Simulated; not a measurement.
# Cd3Co2Er2, PBE: a self-consistent calculation at fixed positions

Program: an electronic-structure code (development build), plane waves with its own PAW datasets. The cell is a crystal's, with a point defect. It was generated, and needn't be a real material.

## Input

Lengths are in Å, energies in eV and positions fractional. Keys for the starting density, mixing and convergence are left out.

```yaml
crystal:
  lattice:
    - [3.530884, 5.217485, -0.052374]
    - [3.502675, -5.198703, -0.062173]
    - [0.072163, -0.00411, -4.452678]
  atoms:
    - { symbol: Cd, position: [0.397615, 0.20649, 0.260817] }
    - { symbol: Cd, position: [0.823705, 0.623412, 0.220202] }
    - { symbol: Cd, position: [0.173558, 0.369978, 0.750708] }
    - { symbol: Co, position: [0.701514, 0.337055, 0.751469] }
    - { symbol: Co, position: [0.342873, 0.692981, 0.229292] }
    - { symbol: Er, position: [0.110513, 0.872936, 0.737024] }
    - { symbol: Er, position: [0.812771, 0.122415, 0.238707] }
kpoints:
  mp_grid: { grid: [3, 3, 4], shift: [0.5, 0.0, 0.5] }
magnetization:
  spin_polarized: false
scf:
  occupations: { method: fermi_dirac }
  lower_state_search: "off"
hamiltonian:
  pseudopotentials: { kind: paw }
  xc: pbe
basis:
  ecutwfc: 420
```

## Result

- Free energy: -59185.2610 eV per cell, -8455.0373 eV per atom (its zero depends on the PAW datasets)
- Energy extrapolated to zero smearing: -59184.6019 eV per cell
- Valence electrons: 138
- k-points at the start of the run: 18
- Spin: not polarised

Electrons near each atom are the smooth valence density's integral over a sphere (radii in Å: Cd 1.40, Co 1.39, Er 1.40). The spheres may overlap, only waves up to 11 Å⁻¹ are summed, and the values aren't ionic charges.

| Atom | Electrons |
|---|---|
| Cd 1 | 18.86 |
| Cd 2 | 18.88 |
| Cd 3 | 18.78 |
| Co 4 | 16.35 |
| Co 5 | 16.12 |
| Er 6 | 20.02 |
| Er 7 | 20.04 |

Long-wave Fourier components of the smooth valence density, as its integral over the cell times exp(-iG·r), in electrons:

| h k l | d, Å | Re | Im |
|---|---|---|---|
| 1 0 0 | 5.842 | 10.8 | -3.19 |
| 0 1 0 | 5.813 | -6.38 | -15.9 |
| 1 -1 0 | 5.208 | -7.26 | -16.6 |
| 0 0 1 | 4.451 | 3.90 | -16.0 |
| 1 0 1 | 3.586 | 18.7 | 25.3 |
| 0 1 1 | 3.583 | 5.47 | -3.82 |
| 1 1 0 | 3.515 | 16.8 | 9.76 |
| 1 0 -1 | 3.497 | -17.3 | -17.9 |
| 0 1 -1 | 3.487 | -11.6 | 9.11 |
| 1 -1 -1 | 3.387 | -11.1 | 0.90 |
| 1 -1 1 | 3.380 | 8.80 | 3.11 |
| 2 -1 0 | 3.120 | 16.6 | -9.34 |
| 1 -2 0 | 3.106 | -9.48 | -1.74 |
| 2 0 0 | 2.921 | -34.3 | 12.7 |

This state isn't known to be the ground state.
